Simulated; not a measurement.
# V2Fe2N4, LDA: a self-consistent calculation at fixed positions

Program: an electronic-structure code (development build), plane waves with its own PAW datasets. The cell is a known structure type with other elements put in, at an estimated volume. It was generated, and needn't be a real material.

## Input

Lengths are in Å, energies in eV and positions fractional. Keys for the starting density, mixing and convergence are left out.

```yaml
crystal:
  lattice:
    - [2.73825813, 0.0, 0.0]
    - [-1.36912462, 2.37140487, 0.0]
    - [0.0, 0.0, 9.92487153]
  atoms:
    - { symbol: V, position: [0.0, 0.0, 0.0], spin: 2, spin_axis: [0.44721, 0.0, 0.89443] }
    - { symbol: V, position: [0.0, 0.0, 0.5], spin: 2, spin_axis: [0.44721, 0.0, -0.89443] }
    - { symbol: Fe, position: [0.33333, 0.66667, 0.75], spin: 4, spin_axis: [0.44721, 0.0, 0.89443] }
    - { symbol: Fe, position: [0.66666, 0.33333, 0.25], spin: 4, spin_axis: [0.44721, 0.0, -0.89443] }
    - { symbol: "N", position: [0.33333, 0.66667, 0.1384] }
    - { symbol: "N", position: [0.66666, 0.33333, 0.6384] }
    - { symbol: "N", position: [0.33333, 0.66667, 0.3616] }
    - { symbol: "N", position: [0.66667, 0.33334, 0.8616] }
kpoints:
  mp_grid: { grid: [7, 7, 2], shift: [0.0, 0.0, 0.0] }
magnetization:
  noncollinear: true
  spin_orbit: false
scf:
  occupations: { method: gaussian, width: 0.0458 }
hamiltonian:
  pseudopotentials: { kind: paw }
  xc: lda
basis:
  ecutwfc: 420
```

## Result

- Free energy: -16058.6923 eV per cell, -2007.3365 eV per atom (its zero depends on the PAW datasets)
- Energy extrapolated to zero smearing: -16058.6890 eV per cell
- Valence electrons: 78
- k-points at the start of the run: 16
- Spin: spinor wavefunctions
- Total spin moment of the cell: about (1.9, 0.0, 0.0) μB

Electrons near each atom are the smooth valence density's integral over a sphere (radii in Å: V 1.40, Fe 1.40, N 1.02). The spheres may overlap, only waves up to 11 Å⁻¹ are summed, and the values aren't ionic charges. The spin moments are the program's own, under a smooth weight round each atom that overlaps its neighbours', so an atom can show some of a neighbour's spin and they needn't add up to the total.

| Atom | Electrons | Spin moment (x, y, z), μB |
|---|---|---|
| V 1 | 13.04 | 0.17, 0.00, 0.00 |
| V 2 | 13.04 | 0.17, 0.00, 0.00 |
| Fe 3 | 17.33 | 0.67, 0.00, 0.00 |
| Fe 4 | 17.33 | 0.67, 0.00, 0.00 |
| N 5 | 5.07 | 0.13, 0.00, 0.00 |
| N 6 | 5.07 | 0.13, 0.00, 0.00 |
| N 7 | 5.07 | 0.13, 0.00, 0.00 |
| N 8 | 5.07 | 0.13, 0.00, 0.00 |

Long-wave Fourier components of the smooth valence density, as its integral over the cell times exp(-iG·r), in electrons:

| h k l | d, Å | Re | Im |
|---|---|---|---|
| 0 0 2 | 4.962 | -9.10 | 0.00 |
| 0 0 4 | 2.481 | 24.0 | 0.00 |
| 0 1 0 | 2.371 | -1.36 | 0.00 |
| 1 0 0 | 2.371 | -1.36 | 0.00 |
| 1 -1 0 | 2.371 | -1.36 | 0.00 |
| 0 1 1 | 2.307 | -9.76 | 0.00 |
| 0 1 -1 | 2.307 | 9.76 | 0.00 |
| 1 0 1 | 2.307 | 9.76 | 0.00 |
| 1 0 -1 | 2.307 | -9.76 | 0.00 |
| 1 -1 1 | 2.307 | -9.76 | 0.00 |
| 1 -1 -1 | 2.307 | 9.76 | 0.00 |
| 0 1 2 | 2.140 | 22.0 | 0.00 |
| 0 1 -2 | 2.140 | 22.0 | 0.00 |
| 1 0 2 | 2.140 | 22.0 | 0.00 |

This state isn't known to be the ground state.
